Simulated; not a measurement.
# AlP, a composed functional: a self-consistent calculation at fixed positions

Program: an electronic-structure code (development build), plane waves with its own PAW datasets. The cell matches entry 9008831 of the Crystallography Open Database, at 1.034 times its volume per atom.

## Input

Lengths are in Å, energies in eV and positions fractional. Keys for the starting density, mixing and convergence are left out.

```yaml
crystal:
  lattice:
    - [0.0, 2.75565886, 2.75565886]
    - [2.75565886, 0.0, 2.75565886]
    - [2.75565886, 2.75565886, 0.0]
  atoms:
    - { symbol: Al, position: [0.0, 0.0, 0.0] }
    - { symbol: P, position: [0.25, 0.25, 0.25] }
kpoints:
  mp_grid: { grid: [6, 6, 6], shift: [0.0, 0.0, 0.0] }
magnetization:
  spin_polarized: false
scf:
  occupations: { method: fermi_dirac, width: 0.0185 }
  lower_state_search: "off"
hamiltonian:
  pseudopotentials: { kind: paw }
  xc: { exchange: { pbe: 0.32, rpbe: 0.68 }, correlation: lyp }
basis:
  ecutwfc: 420
```

## Result

- Free energy: -1300.5510 eV per cell, -650.2755 eV per atom (its zero depends on the PAW datasets)
- Energy extrapolated to zero smearing: -1300.5510 eV per cell
- Valence electrons: 8
- k-points at the start of the run: 16
- Spin: not polarised

Electrons near each atom are the smooth valence density's integral over a sphere (radii in Å: Al 1.40, P 1.39). The spheres may overlap, only waves up to 11 Å⁻¹ are summed, and the values aren't ionic charges.

| Atom | Electrons |
|---|---|
| Al 1 | 2.28 |
| P 2 | 4.78 |

Long-wave Fourier components of the smooth valence density, as its integral over the cell times exp(-iG·r), in electrons:

| h k l | d, Å | Re | Im |
|---|---|---|---|
| 0 0 1 | 3.182 | 0.63 | -2.15 |
| 0 1 0 | 3.182 | 0.63 | -2.15 |
| 1 0 0 | 3.182 | 0.63 | -2.15 |
| 1 1 1 | 3.182 | 0.63 | 2.15 |
| 0 1 1 | 2.756 | -1.18 | 0.00 |
| 1 0 1 | 2.756 | -1.18 | 0.00 |
| 1 1 0 | 2.756 | -1.18 | 0.00 |
| 1 2 1 | 1.948 | 0.12 | 0.00 |
| 2 1 1 | 1.948 | 0.12 | 0.00 |
| 0 1 -1 | 1.948 | 0.12 | 0.00 |
| 1 0 -1 | 1.948 | 0.12 | 0.00 |
| 1 1 2 | 1.948 | 0.12 | 0.00 |
| 1 -1 0 | 1.948 | 0.12 | 0.00 |
| 0 1 2 | 1.662 | -0.21 | -0.16 |

This state isn't known to be the ground state.
